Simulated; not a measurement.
# O5OsTlBa2, a composed functional: a self-consistent calculation at fixed positions

Program: an electronic-structure code (development build), plane waves with its own PAW datasets. The cell is a known structure type with other elements put in, at an estimated volume. It was generated, and needn't be a real material.

## Input

Lengths are in Å, energies in eV and positions fractional. Keys for the starting density, mixing and convergence are left out.

```yaml
crystal:
  lattice:
    - [3.821564, 0.0, 0.0]
    - [0.0, 3.821564, 0.0]
    - [0.0, 0.0, 9.469537]
  atoms:
    - { symbol: O, position: [0.5, 0.5, 0.0] }
    - { symbol: Os, position: [0.0, 0.0, 0.5] }
    - { symbol: O, position: [0.5, 0.0, 0.5] }
    - { symbol: O, position: [0.0, 0.5, 0.5] }
    - { symbol: Tl, position: [0.0, 0.0, 0.0] }
    - { symbol: O, position: [0.0, 0.0, 0.3] }
    - { symbol: O, position: [0.0, 0.0, 0.7] }
    - { symbol: Ba, position: [0.5, 0.5, 0.308] }
    - { symbol: Ba, position: [0.5, 0.5, 0.692] }
kpoints:
  mp_grid: { grid: [5, 5, 2], shift: [0.0, 0.0, 0.5] }
magnetization:
  spin_polarized: false
scf:
  occupations: { method: fermi_dirac }
  lower_state_search: "off"
hamiltonian:
  pseudopotentials: { kind: paw }
  xc:
    exchange: { pbe: { weight: 1.0, kappa: 0.836, mu: 0.2736 } }
    correlation: lyp
total_charge: -1
basis:
  ecutwfc: 420
```

## Result

- Free energy: -37815.9744 eV per cell, -4201.7749 eV per atom (its zero depends on the PAW datasets)
- Energy extrapolated to zero smearing: -37815.9195 eV per cell
- Valence electrons: 80
- k-points at the start of the run: 6
- Spin: not polarised

Electrons near each atom are the smooth valence density's integral over a sphere (radii in Å: O 0.95, Os 1.40, Tl 1.40, Ba 1.40). The spheres may overlap, only waves up to 11 Å⁻¹ are summed, and the values aren't ionic charges.

| Atom | Electrons |
|---|---|
| O 1 | 5.53 |
| Os 2 | 16.39 |
| O 3 | 5.98 |
| O 4 | 5.98 |
| Tl 5 | 11.27 |
| O 6 | 5.82 |
| O 7 | 5.82 |
| Ba 8 | 7.58 |
| Ba 9 | 7.58 |

Long-wave Fourier components of the smooth valence density, as its integral over the cell times exp(-iG·r), in electrons:

| h k l | d, Å | Re | Im |
|---|---|---|---|
| 0 0 1 | 9.470 | -18.5 | 0.00 |
| 0 0 2 | 4.735 | 20.5 | 0.00 |
| 0 1 0 | 3.822 | 14.7 | 0.00 |
| 1 0 0 | 3.822 | 14.7 | 0.00 |
| 0 1 1 | 3.544 | -7.14 | 0.00 |
| 0 1 -1 | 3.544 | -7.14 | 0.00 |
| 1 0 1 | 3.544 | -7.14 | 0.00 |
| 1 0 -1 | 3.544 | -7.14 | 0.00 |
| 0 0 3 | 3.156 | 7.82 | 0.00 |
| 0 1 2 | 2.974 | 8.93 | 0.00 |
| 0 1 -2 | 2.974 | 8.93 | 0.00 |
| 1 0 2 | 2.974 | 8.93 | 0.00 |
| 1 0 -2 | 2.974 | 8.93 | 0.00 |
| 1 1 0 | 2.702 | 24.2 | 0.00 |

This state isn't known to be the ground state.
